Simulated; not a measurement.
# Rb2TiNaF6, PBEsol +U: a self-consistent calculation at fixed positions

Program: an electronic-structure code (development build), plane waves with its own PAW datasets. The cell is a known structure type with other elements put in, then strained and with its atoms displaced. It was generated, and needn't be a real material.

## Input

Lengths are in Å, energies in eV and positions fractional. Keys for the starting density, mixing and convergence are left out.

```yaml
crystal:
  lattice:
    - [0.101142, 4.328012, 4.288801]
    - [4.34131, 0.116237, 4.273705]
    - [4.434114, 4.40572, 0.023433]
  atoms:
    - { symbol: Rb, position: [0.246871, 0.253188, 0.25087] }
    - { symbol: Rb, position: [0.749946, 0.748287, 0.763613] }
    - { symbol: Ti, position: [0.993411, 0.002213, 0.994548] }
    - { symbol: Na, position: [0.502134, 0.489359, 0.516088] }
    - { symbol: F, position: [0.764445, 0.243011, 0.2274] }
    - { symbol: F, position: [0.24451, 0.761383, 0.227561] }
    - { symbol: F, position: [0.239602, 0.763648, 0.770801] }
    - { symbol: F, position: [0.769435, 0.225764, 0.765366] }
    - { symbol: F, position: [0.227058, 0.24622, 0.774029] }
    - { symbol: F, position: [0.766344, 0.76102, 0.232004] }
kpoints:
  mp_grid: { grid: [4, 4, 4], shift: [0.0, 0.0, 0.5] }
magnetization:
  spin_polarized: true
scf:
  occupations: { method: fermi_dirac }
hamiltonian:
  pseudopotentials: { kind: paw }
  xc: pbesol
  hubbard:
    projectors: all-electron-ortho-atomic
    sites:
      - { species: Ti, l: d, u_eff: 1.53 }
      - { species: F, l: p, u_eff: 0.0 }
    v: [{ species: [Ti, F], l: [d, p], v: 0.84, r_cut: 2.345 }]
basis:
  ecutwfc: 420
```

## Result

- Free energy: -15199.9888 eV per cell, -1519.9989 eV per atom (its zero depends on the PAW datasets)
- Energy extrapolated to zero smearing: -15199.9881 eV per cell
- Valence electrons: 81
- k-points at the start of the run: 32
- Spin: collinear
- Total spin moment of the cell: about 1.0 μB

Electrons near each atom are the smooth valence density's integral over a sphere (radii in Å: Rb 1.40, Ti 1.40, Na 1.40, F 0.96). The spheres may overlap, only waves up to 11 Å⁻¹ are summed, and the values aren't ionic charges. The spin moments are the program's own, from other spheres that don't overlap.

| Atom | Electrons | Spin moment, μB |
|---|---|---|
| Rb 1 | 7.45 | 0.00 |
| Rb 2 | 7.45 | 0.00 |
| Ti 3 | 11.35 | 0.69 |
| Na 4 | 8.45 | 0.00 |
| F 5 | 6.69 | 0.00 |
| F 6 | 6.68 | 0.00 |
| F 7 | 6.70 | 0.01 |
| F 8 | 6.71 | 0.00 |
| F 9 | 6.70 | 0.01 |
| F 10 | 6.70 | 0.01 |

Long-wave Fourier components of the smooth valence density, as its integral over the cell times exp(-iG·r), in electrons:

| h k l | d, Å | Re | Im |
|---|---|---|---|
| 1 1 1 | 5.062 | 4.51 | 0.88 |
| 0 0 1 | 5.025 | 7.35 | 1.06 |
| 1 0 0 | 4.908 | 5.41 | 0.43 |
| 0 1 0 | 4.885 | 4.36 | -0.60 |
| 0 1 1 | 4.334 | 17.4 | 0.98 |
| 1 0 1 | 4.305 | 17.5 | 0.44 |
| 1 1 0 | 4.269 | 17.3 | 0.14 |
| 1 1 2 | 3.125 | 12.2 | -1.69 |
| 2 1 1 | 3.045 | 11.6 | -0.09 |
| 1 2 1 | 3.044 | 11.5 | 1.78 |
| 1 0 -1 | 3.039 | 11.9 | 0.14 |
| 0 1 -1 | 3.018 | 11.6 | 0.66 |
| 1 -1 0 | 2.988 | 11.3 | 1.29 |
| 1 2 2 | 2.644 | -2.14 | 1.28 |

This state isn't known to be the ground state.
